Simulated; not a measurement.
# K2PdF4, PBE: a self-consistent calculation at fixed positions

Program: an electronic-structure code (development build), plane waves with its own PAW datasets. The cell is a known structure type with other elements put in, at an estimated volume. It was generated, and needn't be a real material.

## Input

Lengths are in Å, energies in eV and positions fractional. Keys for the starting density, mixing and convergence are left out.

```yaml
crystal:
  lattice:
    - [0.0, 4.059302, 0.0]
    - [4.059302, 0.0, 0.0]
    - [2.029651, 2.029651, -6.619505]
  atoms:
    - { symbol: K, position: [0.35377, 0.35377, 0.29246] }
    - { symbol: K, position: [0.64623, 0.64623, 0.70754] }
    - { symbol: Pd, position: [0.0, 0.0, 0.0] }
    - { symbol: F, position: [0.5, 0.0, 0.0] }
    - { symbol: F, position: [0.0, 0.5, 0.0] }
    - { symbol: F, position: [0.15331, 0.15331, 0.69338] }
    - { symbol: F, position: [0.84669, 0.84669, 0.30662] }
kpoints:
  mp_grid: { grid: [5, 5, 3], shift: [0.5, 0.5, 0.5] }
magnetization:
  spin_polarized: false
scf:
  occupations: { method: fermi_dirac }
  lower_state_search: "off"
hamiltonian:
  pseudopotentials: { kind: paw }
  xc: pbe
basis:
  ecutwfc: 420
```

## Result

- Free energy: -13284.6941 eV per cell, -1897.8134 eV per atom (its zero depends on the PAW datasets)
- Energy extrapolated to zero smearing: -13284.6511 eV per cell
- Valence electrons: 64
- k-points at the start of the run: 24
- Spin: not polarised

Electrons near each atom are the smooth valence density's integral over a sphere (radii in Å: K 1.40, Pd 1.40, F 0.96). The spheres may overlap, only waves up to 11 Å⁻¹ are summed, and the values aren't ionic charges.

| Atom | Electrons |
|---|---|
| K 1 | 7.85 |
| K 2 | 7.85 |
| Pd 3 | 17.70 |
| F 4 | 6.75 |
| F 5 | 6.75 |
| F 6 | 6.71 |
| F 7 | 6.71 |

Long-wave Fourier components of the smooth valence density, as its integral over the cell times exp(-iG·r), in electrons:

| h k l | d, Å | Re | Im |
|---|---|---|---|
| 0 0 1 | 6.620 | 20.9 | 0.00 |
| 0 1 0 | 3.881 | 13.2 | 0.00 |
| 0 1 1 | 3.881 | 13.2 | 0.00 |
| 1 0 0 | 3.881 | 13.2 | 0.00 |
| 1 0 1 | 3.881 | 13.2 | 0.00 |
| 0 0 2 | 3.310 | 5.64 | 0.00 |
| 0 1 2 | 2.988 | 10.2 | 0.00 |
| 0 1 -1 | 2.988 | 10.2 | 0.00 |
| 1 0 2 | 2.988 | 10.2 | 0.00 |
| 1 0 -1 | 2.988 | 10.2 | 0.00 |
| 1 1 1 | 2.870 | 21.0 | 0.00 |
| 1 -1 0 | 2.870 | 21.0 | 0.00 |
| 1 1 0 | 2.633 | -5.73 | 0.00 |
| 1 1 2 | 2.633 | -5.73 | 0.00 |

This state isn't known to be the ground state.
